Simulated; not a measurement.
# NbCrF6, PBE: a self-consistent calculation at fixed positions

Program: an electronic-structure code (development build), plane waves with its own PAW datasets. The cell is strained, with displaced atoms. It was generated, and needn't be a real material.

## Input

Lengths are in Å, energies in eV and positions fractional. Keys for the starting density, mixing and convergence are left out.

```yaml
crystal:
  lattice:
    - [0.065404, 5.597698, -0.027028]
    - [5.648509, 0.065404, -0.061773]
    - [2.904081, 2.85217, -4.195329]
  atoms:
    - { symbol: Nb, position: [0.012042, 0.996346, 0.989585] }
    - { symbol: Cr, position: [0.498936, 0.500854, 0.003595] }
    - { symbol: F, position: [0.251986, 0.251302, 0.992888] }
    - { symbol: F, position: [0.251157, 0.757745, 0.00058] }
    - { symbol: F, position: [0.746936, 0.755047, 0.008369] }
    - { symbol: F, position: [0.758834, 0.243562, 0.009592] }
    - { symbol: F, position: [0.222083, 0.223188, 0.56868] }
    - { symbol: F, position: [0.774348, 0.793031, 0.426536] }
kpoints:
  mp_grid: { grid: [4, 4, 4], shift: [0.0, 0.0, 0.5] }
magnetization:
  spin_polarized: false
scf:
  occupations: { method: fermi_dirac }
  lower_state_search: "off"
hamiltonian:
  pseudopotentials: { kind: paw }
  xc: pbe
basis:
  ecutwfc: 420
```

## Result

- Free energy: -12782.0626 eV per cell, -1597.7578 eV per atom (its zero depends on the PAW datasets)
- Energy extrapolated to zero smearing: -12781.9317 eV per cell
- Valence electrons: 69
- k-points at the start of the run: 32
- Spin: not polarised

Electrons near each atom are the smooth valence density's integral over a sphere (radii in Å: Nb 1.40, Cr 1.40, F 0.96). The spheres may overlap, only waves up to 11 Å⁻¹ are summed, and the values aren't ionic charges.

| Atom | Electrons |
|---|---|
| Nb 1 | 12.82 |
| Cr 2 | 13.27 |
| F 3 | 6.74 |
| F 4 | 6.80 |
| F 5 | 6.75 |
| F 6 | 6.76 |
| F 7 | 6.84 |
| F 8 | 6.79 |

Long-wave Fourier components of the smooth valence density, as its integral over the cell times exp(-iG·r), in electrons:

| h k l | d, Å | Re | Im |
|---|---|---|---|
| 0 1 1 | 4.717 | 1.68 | 0.92 |
| 1 0 1 | 4.660 | 2.49 | 0.13 |
| 0 1 0 | 4.621 | 1.32 | 0.11 |
| 1 0 0 | 4.620 | 0.00 | -0.70 |
| 0 0 1 | 4.150 | 33.3 | -0.32 |
| 1 1 1 | 4.021 | 31.5 | -1.00 |
| 1 -1 0 | 3.930 | 31.2 | 0.69 |
| 1 1 2 | 2.921 | 6.27 | -0.61 |
| 1 -1 -1 | 2.866 | 5.50 | -0.95 |
| 1 1 0 | 2.856 | 5.53 | -0.12 |
| 1 -1 1 | 2.841 | 6.16 | -0.20 |
| 0 2 1 | 2.823 | 4.62 | 0.38 |
| 2 0 1 | 2.798 | 4.56 | 0.74 |
| 0 1 2 | 2.506 | -8.10 | 1.39 |

This state isn't known to be the ground state.
